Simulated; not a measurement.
# Ce3Ge4Ca4, r2SCAN: a self-consistent calculation at fixed positions

Program: an electronic-structure code (development build), plane waves with its own PAW datasets. The cell is a known structure type with other elements put in, at an estimated volume. It was generated, and needn't be a real material.

## Input

Lengths are in Å, energies in eV and positions fractional. Keys for the starting density, mixing and convergence are left out.

```yaml
crystal:
  lattice:
    - [0.0, 7.551351, 0.0]
    - [4.901096, 0.0, 0.0]
    - [2.450548, 3.775675, -8.13006]
  atoms:
    - { symbol: Ce, position: [0.0, 0.0, 0.0] }
    - { symbol: Ce, position: [0.36847, 0.86847, 0.26306] }
    - { symbol: Ce, position: [0.63153, 0.13153, 0.73694] }
    - { symbol: Ge, position: [0.68411, 0.5, 0.0] }
    - { symbol: Ge, position: [0.31589, 0.5, 0.0] }
    - { symbol: Ge, position: [0.21337, 0.21337, 0.57326] }
    - { symbol: Ge, position: [0.78663, 0.78663, 0.42674] }
    - { symbol: Ca, position: [0.6387, 0.3293, 0.3414] }
    - { symbol: Ca, position: [0.0199, 0.3293, 0.3414] }
    - { symbol: Ca, position: [0.3613, 0.6707, 0.6586] }
    - { symbol: Ca, position: [0.9801, 0.6707, 0.6586] }
kpoints:
  mp_grid: { grid: [3, 4, 3], shift: [0.0, 0.5, 0.0] }
magnetization:
  spin_polarized: false
scf:
  occupations: { method: fermi_dirac }
  lower_state_search: standard
hamiltonian:
  pseudopotentials: { kind: paw }
  xc: r2scan
basis:
  ecutwfc: 500
```

## Result

- Free energy: -44271.2414 eV per cell, -4024.6583 eV per atom (its zero depends on the PAW datasets)
- Energy extrapolated to zero smearing: -44270.7459 eV per cell
- Valence electrons: 132
- k-points at the start of the run: 12
- Spin: not polarised

Electrons near each atom are the smooth valence density's integral over a sphere (radii in Å: Ce 1.40, Ge 1.40, Ca 1.40). The spheres may overlap, only waves up to 11 Å⁻¹ are summed, and the values aren't ionic charges.

| Atom | Electrons |
|---|---|
| Ce 1 | 9.15 |
| Ce 2 | 9.25 |
| Ce 3 | 9.25 |
| Ge 4 | 12.85 |
| Ge 5 | 12.85 |
| Ge 6 | 13.06 |
| Ge 7 | 13.06 |
| Ca 8 | 8.56 |
| Ca 9 | 8.56 |
| Ca 10 | 8.56 |
| Ca 11 | 8.56 |

Long-wave Fourier components of the smooth valence density, as its integral over the cell times exp(-iG·r), in electrons:

| h k l | d, Å | Re | Im |
|---|---|---|---|
| 0 0 1 | 8.130 | -8.20 | 0.00 |
| 1 0 0 | 6.849 | -1.90 | 0.00 |
| 1 0 1 | 6.849 | -1.90 | 0.00 |
| 0 1 0 | 4.693 | -14.5 | 0.00 |
| 0 1 1 | 4.693 | -14.5 | 0.00 |
| 1 0 2 | 4.403 | -15.9 | 0.00 |
| 1 0 -1 | 4.403 | -15.9 | 0.00 |
| 1 1 1 | 4.111 | 14.9 | 0.00 |
| 1 -1 0 | 4.111 | 14.9 | 0.00 |
| 0 0 2 | 4.065 | 18.5 | 0.00 |
| 2 0 1 | 3.776 | 6.41 | 0.00 |
| 1 -1 -1 | 3.669 | 1.36 | 0.00 |
| 1 1 0 | 3.669 | 1.36 | 0.00 |
| 1 1 2 | 3.669 | 1.36 | 0.00 |

This state isn't known to be the ground state.
